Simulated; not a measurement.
# Ir4Sr2, revPBE: a self-consistent calculation at fixed positions

Program: an electronic-structure code (development build), plane waves with its own PAW datasets. The cell is a crystal's, with a point defect. It was generated, and needn't be a real material.

## Input

Lengths are in Å, energies in eV and positions fractional. Keys for the starting density, mixing and convergence are left out.

```yaml
crystal:
  lattice:
    - [0.009203, 3.900605, 4.03987]
    - [3.980427, 0.074465, 3.974607]
    - [4.047953, 3.902867, 0.00694]
  atoms:
    - { symbol: Ir, position: [0.631488, 0.622938, 0.620018] }
    - { symbol: Sr, position: [0.124412, 0.636114, 0.619025] }
    - { symbol: Ir, position: [0.615125, 0.659687, 0.095426] }
    - { symbol: Ir, position: [0.623166, 0.138329, 0.617202] }
    - { symbol: Sr, position: [0.008578, 0.99032, 0.98748] }
    - { symbol: Ir, position: [0.277497, 0.247175, 0.239373] }
kpoints:
  mp_grid: { grid: [4, 4, 4], shift: [0.0, 0.0, 0.5] }
magnetization:
  spin_polarized: false
scf:
  occupations: { method: fermi_dirac }
  lower_state_search: "off"
hamiltonian:
  pseudopotentials: { kind: paw }
  xc: revpbe
basis:
  ecutwfc: 420
```

## Result

- Free energy: -54874.0756 eV per cell, -9145.6793 eV per atom (its zero depends on the PAW datasets)
- Energy extrapolated to zero smearing: -54873.8917 eV per cell
- Valence electrons: 88
- k-points at the start of the run: 32
- Spin: not polarised

Electrons near each atom are the smooth valence density's integral over a sphere (radii in Å: Ir 1.40, Sr 1.40). The spheres may overlap, only waves up to 11 Å⁻¹ are summed, and the values aren't ionic charges.

| Atom | Electrons |
|---|---|
| Ir 1 | 15.83 |
| Sr 2 | 8.51 |
| Ir 3 | 15.84 |
| Ir 4 | 15.86 |
| Sr 5 | 8.16 |
| Ir 6 | 15.50 |

Long-wave Fourier components of the smooth valence density, as its integral over the cell times exp(-iG·r), in electrons:

| h k l | d, Å | Re | Im |
|---|---|---|---|
| 1 1 1 | 4.606 | -6.46 | -0.29 |
| 0 0 1 | 4.593 | -5.99 | 2.49 |
| 1 0 0 | 4.589 | -19.2 | 9.64 |
| 0 1 0 | 4.490 | -5.57 | 2.59 |
| 0 1 1 | 4.009 | -5.13 | 6.00 |
| 1 1 0 | 4.003 | -7.11 | -4.11 |
| 1 0 1 | 3.864 | -8.79 | -5.02 |
| 1 0 -1 | 2.854 | 18.6 | -2.47 |
| 1 2 1 | 2.812 | 8.34 | -1.37 |
| 1 1 2 | 2.810 | 8.72 | -1.57 |
| 2 1 1 | 2.806 | 18.1 | -1.02 |
| 1 -1 0 | 2.755 | 17.6 | -1.29 |
| 0 1 -1 | 2.754 | 9.09 | 3.68 |
| 0 1 2 | 2.428 | 8.83 | 17.5 |

This state isn't known to be the ground state.
